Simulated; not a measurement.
# Se4As4Nd4, PBE: a self-consistent calculation at fixed positions

Program: an electronic-structure code (development build), plane waves with its own PAW datasets. The cell is strained, with displaced atoms. It was generated, and needn't be a real material.

## Input

Lengths are in Å, energies in eV and positions fractional. Keys for the starting density, mixing and convergence are left out.

```yaml
crystal:
  lattice:
    - [4.074167, -0.001824, -0.005145]
    - [-0.001825, 4.084482, -0.070699]
    - [-0.022494, -0.309065, 17.972269]
  atoms:
    - { symbol: Se, position: [0.241341, 0.77435, 0.190194] }
    - { symbol: Se, position: [0.236195, 0.755213, 0.689013] }
    - { symbol: Se, position: [0.721023, 0.260754, 0.811286] }
    - { symbol: Se, position: [0.765194, 0.255707, 0.315593] }
    - { symbol: As, position: [0.227265, 0.289488, 0.004528] }
    - { symbol: As, position: [0.279807, 0.276389, 0.493642] }
    - { symbol: As, position: [0.739802, 0.730736, 0.000946] }
    - { symbol: As, position: [0.71838, 0.77422, 0.49297] }
    - { symbol: Nd, position: [0.252773, 0.713218, 0.353529] }
    - { symbol: Nd, position: [0.275522, 0.742306, 0.860934] }
    - { symbol: Nd, position: [0.757247, 0.244599, 0.634742] }
    - { symbol: Nd, position: [0.735674, 0.222619, 0.142607] }
kpoints:
  mp_grid: { grid: [5, 5, 1], shift: [0.5, 0.5, 0.0] }
magnetization:
  spin_polarized: false
scf:
  occupations: { method: fermi_dirac }
  lower_state_search: "off"
hamiltonian:
  pseudopotentials: { kind: paw }
  xc: pbe
basis:
  ecutwfc: 420
```

## Result

- Free energy: -70635.1641 eV per cell, -5886.2637 eV per atom (its zero depends on the PAW datasets)
- Energy extrapolated to zero smearing: -70633.9439 eV per cell
- Valence electrons: 180
- k-points at the start of the run: 13
- Spin: not polarised

Electrons near each atom are the smooth valence density's integral over a sphere (radii in Å: Se 1.40, As 1.40, Nd 1.40). The spheres may overlap, only waves up to 11 Å⁻¹ are summed, and the values aren't ionic charges.

| Atom | Electrons |
|---|---|
| Se 1 | 15.10 |
| Se 2 | 15.05 |
| Se 3 | 15.06 |
| Se 4 | 15.12 |
| As 5 | 13.88 |
| As 6 | 13.90 |
| As 7 | 13.89 |
| As 8 | 13.89 |
| Nd 9 | 11.52 |
| Nd 10 | 11.48 |
| Nd 11 | 11.45 |
| Nd 12 | 11.49 |

Long-wave Fourier components of the smooth valence density, as its integral over the cell times exp(-iG·r), in electrons:

| h k l | d, Å | Re | Im |
|---|---|---|---|
| 0 0 1 | 17.964 | -0.50 | -2.46 |
| 0 0 2 | 8.982 | 3.48 | 1.99 |
| 0 0 3 | 5.988 | 0.58 | -2.73 |
| 0 0 4 | 4.491 | 14.4 | 0.61 |
| 0 1 0 | 4.083 | -4.11 | 0.09 |
| 1 0 0 | 4.074 | -4.90 | -0.09 |
| 0 1 -1 | 4.011 | -1.74 | 2.66 |
| 1 0 -1 | 3.975 | 2.68 | 2.04 |
| 1 0 1 | 3.971 | 1.98 | -3.50 |
| 0 1 1 | 3.952 | -2.31 | -0.13 |
| 0 1 -2 | 3.766 | -6.86 | 5.17 |
| 1 0 -2 | 3.714 | -0.47 | 5.16 |
| 1 0 2 | 3.707 | -6.61 | -1.74 |
| 0 1 2 | 3.669 | -2.46 | -7.23 |

This state isn't known to be the ground state.
